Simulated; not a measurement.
# In3Nd, PBE: a self-consistent calculation at fixed positions

Program: an electronic-structure code (development build), plane waves with its own PAW datasets. The cell is a known structure type with other elements put in, then strained and with its atoms displaced. It was generated, and needn't be a real material.

## Input

Lengths are in Å, energies in eV and positions fractional. Keys for the starting density, mixing and convergence are left out.

```yaml
crystal:
  lattice:
    - [4.537719, -0.113503, -0.111714]
    - [-0.113503, 4.589345, 0.161701]
    - [-0.111714, 0.161701, 4.596373]
  atoms:
    - { symbol: In, position: [0.053576, 0.485551, 0.486755] }
    - { symbol: In, position: [0.508112, 0.06815, 0.50017] }
    - { symbol: In, position: [0.563119, 0.529901, 0.975703] }
    - { symbol: Nd, position: [0.973771, 0.984226, 0.009734], spin: 3.0 }
kpoints:
  mp_grid: { grid: [4, 4, 4], shift: [0.5, 0.5, 0.0] }
magnetization:
  spin_polarized: true
scf:
  occupations: { method: fermi_dirac, width: 0.0362 }
hamiltonian:
  pseudopotentials: { kind: paw }
  xc: pbe
basis:
  ecutwfc: 420
```

## Result

- Free energy: -24125.2313 eV per cell, -6031.3078 eV per atom (its zero depends on the PAW datasets)
- Energy extrapolated to zero smearing: -24125.2208 eV per cell
- Valence electrons: 53
- k-points at the start of the run: 32
- Spin: collinear
- Total spin moment of the cell: about 3.5 μB

Electrons near each atom are the smooth valence density's integral over a sphere (radii in Å: In 1.40, Nd 1.40). The spheres may overlap, only waves up to 11 Å⁻¹ are summed, and the values aren't ionic charges. The spin moments are the program's own, from other spheres that don't overlap.

| Atom | Electrons | Spin moment, μB |
|---|---|---|
| In 1 | 11.55 | 0.01 |
| In 2 | 11.56 | 0.01 |
| In 3 | 11.59 | 0.01 |
| Nd 4 | 11.72 | 3.21 |

Long-wave Fourier components of the smooth valence density, as the integral over the cell of the density times exp(-iG·r), in electrons:

| h k l | d, Å | Re | Im |
|---|---|---|---|
| 0 0 1 | 4.584 | -0.31 | 0.09 |
| 0 1 0 | 4.577 | -0.94 | -2.19 |
| 1 0 0 | 4.530 | -0.14 | 2.70 |
| 0 1 1 | 3.356 | -0.19 | 5.48 |
| 1 0 -1 | 3.299 | 0.87 | 8.87 |
| 1 -1 0 | 3.298 | 0.24 | -0.81 |
| 1 0 1 | 3.150 | -0.55 | 4.21 |
| 1 1 0 | 3.146 | -1.45 | 3.01 |
| 0 1 -1 | 3.133 | 0.08 | 7.04 |
| 1 -1 -1 | 2.789 | 25.2 | -2.59 |
| 1 1 1 | 2.612 | 23.5 | -5.81 |
| 1 -1 1 | 2.578 | 23.9 | -0.14 |
| 1 1 -1 | 2.576 | 21.6 | -7.80 |
| 0 0 2 | 2.292 | 20.9 | 2.11 |

This state isn't known to be the ground state. An open f shell has many self-consistent states, and a run often ends in a higher one.
